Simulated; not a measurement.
# BaGd2CoO5, PBE: a self-consistent calculation at fixed positions

Program: an electronic-structure code (development build), plane waves with its own PAW datasets. The cell is strained, with displaced atoms. It was generated, and needn't be a real material.

## Input

Lengths are in Å, energies in eV and positions fractional. Keys for the starting density, mixing and convergence are left out.

```yaml
crystal:
  lattice:
    - [-0.043655, 5.745675, -0.112357]
    - [3.864833, -0.028085, -0.003473]
    - [1.915941, 2.970194, -6.04894]
  atoms:
    - { symbol: Ba, position: [0.009414, 0.01313, 0.994635] }
    - { symbol: Gd, position: [0.693175, 0.212293, 0.601883] }
    - { symbol: Gd, position: [0.310556, 0.800259, 0.388397] }
    - { symbol: Co, position: [0.511288, 0.507259, 0.987231] }
    - { symbol: O, position: [0.497326, 0.007835, 0.997256] }
    - { symbol: O, position: [0.107393, 0.333449, 0.303341] }
    - { symbol: O, position: [0.606563, 0.350499, 0.275679] }
    - { symbol: O, position: [0.895546, 0.648713, 0.698584] }
    - { symbol: O, position: [0.41404, 0.670461, 0.689324] }
kpoints:
  mp_grid: { grid: [4, 5, 3], shift: [0.0, 0.5, 0.5] }
magnetization:
  spin_polarized: false
scf:
  occupations: { method: fermi_dirac, width: 0.0698 }
  lower_state_search: "off"
hamiltonian:
  pseudopotentials: { kind: paw }
  xc: pbe
basis:
  ecutwfc: 420
```

## Result

- Free energy: -32572.4744 eV per cell, -3619.1638 eV per atom (its zero depends on the PAW datasets)
- Energy extrapolated to zero smearing: -32572.0061 eV per cell
- Valence electrons: 93
- k-points at the start of the run: 31
- Spin: not polarised

Electrons near each atom are the smooth valence density's integral over a sphere (radii in Å: Ba 1.40, Gd 1.40, Co 1.39, O 0.95). The spheres may overlap, only waves up to 11 Å⁻¹ are summed, and the values aren't ionic charges.

| Atom | Electrons |
|---|---|
| Ba 1 | 7.35 |
| Gd 2 | 15.91 |
| Gd 3 | 15.91 |
| Co 4 | 16.79 |
| O 5 | 5.72 |
| O 6 | 5.59 |
| O 7 | 5.58 |
| O 8 | 5.59 |
| O 9 | 5.60 |

Long-wave Fourier components of the smooth valence density, as its integral over the cell times exp(-iG·r), in electrons:

| h k l | d, Å | Re | Im |
|---|---|---|---|
| 0 0 1 | 5.988 | -2.16 | 0.53 |
| 1 0 1 | 5.256 | -23.5 | -0.14 |
| 1 0 0 | 5.102 | -24.8 | 1.22 |
| 0 1 1 | 3.680 | -7.55 | -1.56 |
| 0 1 0 | 3.675 | -8.25 | -0.24 |
| 1 0 2 | 3.338 | 6.75 | 0.21 |
| 1 -1 0 | 3.228 | -9.78 | -1.21 |
| 1 0 -1 | 3.220 | 5.69 | 1.32 |
| 1 1 1 | 3.184 | -8.98 | -0.37 |
| 0 0 2 | 2.994 | 10.3 | 1.08 |
| 2 0 1 | 2.871 | 22.4 | -0.25 |
| 1 -1 1 | 2.865 | 27.7 | -0.04 |
| 1 1 2 | 2.838 | 25.9 | -0.04 |
| 1 -1 -1 | 2.819 | 25.2 | -1.99 |

This state isn't known to be the ground state.
